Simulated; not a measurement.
# Ca6Cu2Si7, r2SCAN: a self-consistent calculation at fixed positions

Program: an electronic-structure code (development build), plane waves with its own PAW datasets. The cell is a known structure type with other elements put in, at an estimated volume. It was generated, and needn't be a real material.

## Input

Lengths are in Å, energies in eV and positions fractional. Keys for the starting density, mixing and convergence are left out.

```yaml
crystal:
  lattice:
    - [0.0, 4.241158, 0.0]
    - [6.624254, -2.120579, 0.0]
    - [0.798033, 0.0, -11.472844]
  atoms:
    - { symbol: Ca, position: [0.63732, 0.27464, 0.99687] }
    - { symbol: Ca, position: [0.36268, 0.72536, 0.00313] }
    - { symbol: Ca, position: [0.46213, 0.92426, 0.70062] }
    - { symbol: Ca, position: [0.53787, 0.07574, 0.29938] }
    - { symbol: Ca, position: [0.19481, 0.38962, 0.70687] }
    - { symbol: Ca, position: [0.80519, 0.61038, 0.29313] }
    - { symbol: Cu, position: [0.83052, 0.66104, 0.61118] }
    - { symbol: Cu, position: [0.16948, 0.33896, 0.38882] }
    - { symbol: Si, position: [0.81799, 0.63598, 0.82444] }
    - { symbol: Si, position: [0.18201, 0.36402, 0.17556] }
    - { symbol: Si, position: [0.01039, 0.02078, 0.88194] }
    - { symbol: Si, position: [0.98961, 0.97922, 0.11806] }
    - { symbol: Si, position: [0.65953, 0.31906, 0.51844] }
    - { symbol: Si, position: [0.34047, 0.68094, 0.48156] }
    - { symbol: Si, position: [0.0, 0.0, 0.5] }
kpoints:
  mp_grid: { grid: [5, 3, 2], shift: [0.5, 0.5, 0.0] }
magnetization:
  spin_polarized: false
scf:
  occupations: { method: fermi_dirac, width: 0.0149 }
  lower_state_search: "off"
hamiltonian:
  pseudopotentials: { kind: paw }
  xc: r2scan
basis:
  ecutwfc: 500
```

## Result

- Free energy: -28672.0979 eV per cell, -1911.4732 eV per atom (its zero depends on the PAW datasets)
- Energy extrapolated to zero smearing: -28672.0957 eV per cell
- Valence electrons: 126
- k-points at the start of the run: 16
- Spin: not polarised

Electrons near each atom are the smooth valence density's integral over a sphere (radii in Å: Ca 1.40, Cu 1.40, Si 1.40). The spheres may overlap, only waves up to 11 Å⁻¹ are summed, and the values aren't ionic charges.

| Atom | Electrons |
|---|---|
| Ca 1 | 8.48 |
| Ca 2 | 8.48 |
| Ca 3 | 8.49 |
| Ca 4 | 8.49 |
| Ca 5 | 8.47 |
| Ca 6 | 8.47 |
| Cu 7 | 18.73 |
| Cu 8 | 18.73 |
| Si 9 | 3.30 |
| Si 10 | 3.30 |
| Si 11 | 3.19 |
| Si 12 | 3.19 |
| Si 13 | 3.17 |
| Si 14 | 3.17 |
| Si 15 | 3.10 |

Long-wave Fourier components of the smooth valence density, as its integral over the cell times exp(-iG·r), in electrons:

| h k l | d, Å | Re | Im |
|---|---|---|---|
| 0 0 1 | 11.473 | -22.6 | 0.00 |
| 0 1 0 | 6.608 | -17.0 | 0.00 |
| 0 1 1 | 5.906 | -6.17 | 0.00 |
| 0 0 2 | 5.736 | 0.49 | 0.00 |
| 0 1 -1 | 5.562 | 31.4 | 0.00 |
| 0 1 2 | 4.489 | 20.8 | 0.00 |
| 0 1 -2 | 4.190 | -27.8 | 0.00 |
| 1 0 0 | 4.038 | 3.50 | 0.00 |
| 1 -1 0 | 4.038 | 3.49 | 0.00 |
| 1 0 1 | 3.835 | -20.6 | 0.00 |
| 1 -1 -1 | 3.835 | -20.6 | 0.00 |
| 0 0 3 | 3.824 | 38.7 | 0.00 |
| 1 0 -1 | 3.784 | -7.96 | 0.00 |
| 1 -1 1 | 3.784 | -7.96 | 0.00 |

This state isn't known to be the ground state.
